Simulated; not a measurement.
# NiSnF6, r2SCAN +U with spin-orbit coupling: a self-consistent calculation at fixed positions

Program: an electronic-structure code (development build), plane waves with its own PAW datasets. The cell is strained, with displaced atoms. It was generated, and needn't be a real material.

## Input

Lengths are in Å, energies in eV and positions fractional. Keys for the starting density, mixing and convergence are left out.

```yaml
crystal:
  lattice:
    - [2.591526, 4.483955, -0.039655]
    - [-2.545293, 4.457263, -0.023773]
    - [-2.574846, 1.444244, 4.594134]
  atoms:
    - { symbol: Ni, position: [0.455803, 0.011913, 0.485253], spin: 2, spin_axis: [0.50038, 0.86577, -0.00766] }
    - { symbol: Sn, position: [0.021237, 0.99607, 0.046425] }
    - { symbol: F, position: [0.401082, 0.54556, 0.236154] }
    - { symbol: F, position: [0.982089, 0.169371, 0.293544] }
    - { symbol: F, position: [0.78827, 0.755645, 0.24983] }
    - { symbol: F, position: [0.569657, 0.460556, 0.728559] }
    - { symbol: F, position: [0.989862, 0.823497, 0.790006] }
    - { symbol: F, position: [0.16136, 0.275358, 0.7258] }
kpoints:
  mp_grid: { grid: [4, 5, 4], shift: [0.5, 0.5, 0.0] }
magnetization:
  noncollinear: true
  spin_orbit: true
scf:
  occupations: { method: gaussian, width: 0.0316 }
hamiltonian:
  pseudopotentials: { kind: paw_fr }
  xc: r2scan
  hubbard:
    projectors: all-electron-ortho-atomic
    sites: [{ species: Ni, l: d, u: 2.44, j: 0.62 }]
basis:
  ecutwfc: 500
```

## Result

- Free energy: -16729.8623 eV per cell, -2091.2328 eV per atom (its zero depends on the PAW datasets)
- Energy extrapolated to zero smearing: -16729.8623 eV per cell
- Valence electrons: 74
- k-points at the start of the run: 80
- Spin: spinor wavefunctions
- Total spin moment of the cell: about (1.0, 1.7, 0.0) μB

Electrons near each atom are the smooth valence density's integral over a sphere (radii in Å: Ni 1.38, Sn 1.40, F 0.96). The spheres may overlap, only waves up to 11 Å⁻¹ are summed, and the values aren't ionic charges. The spin moments are the program's own, under a smooth weight round each atom that overlaps its neighbours', so an atom can show some of a neighbour's spin and they needn't add up to the total.

| Atom | Electrons | Spin moment (x, y, z), μB |
|---|---|---|
| Ni 1 | 16.42 | 0.90, 1.55, -0.01 |
| Sn 2 | 12.75 | 0.00, 0.00, 0.00 |
| F 3 | 6.79 | 0.02, 0.03, 0.00 |
| F 4 | 6.75 | 0.02, 0.04, 0.00 |
| F 5 | 6.69 | 0.02, 0.03, 0.00 |
| F 6 | 6.69 | 0.02, 0.04, 0.00 |
| F 7 | 6.72 | 0.01, 0.01, 0.00 |
| F 8 | 6.69 | 0.02, 0.03, 0.00 |

Eigenvalues of the Hubbard occupation matrices (spin and orbital together):

- Ni 1 3d: 0.06 0.08 1.00 1.00 1.00 1.00 1.00 1.00 1.00 1.00

Long-wave Fourier components of the smooth valence density, as the integral over the cell of the density times exp(-iG·r), in electrons:

| h k l | d, Å | Re | Im |
|---|---|---|---|
| 0 0 1 | 4.596 | -6.70 | -4.29 |
| 1 1 0 | 4.270 | 1.56 | -3.20 |
| 1 0 0 | 4.240 | 1.99 | -4.52 |
| 0 1 1 | 4.219 | -0.05 | -0.14 |
| 1 0 -1 | 3.774 | 17.9 | 2.89 |
| 0 1 0 | 3.732 | 16.8 | -0.35 |
| 1 1 1 | 3.727 | 19.4 | 3.52 |
| 1 1 -1 | 2.749 | 22.8 | 6.24 |
| 0 1 2 | 2.719 | 23.5 | 1.67 |
| 1 0 1 | 2.715 | 22.8 | 2.66 |
| 2 1 0 | 2.589 | 9.38 | 2.42 |
| 1 -1 -1 | 2.568 | 6.73 | 1.93 |
| 1 2 1 | 2.566 | 1.22 | 0.89 |
| 1 0 -2 | 2.361 | -8.16 | -4.59 |

This state isn't known to be the ground state.
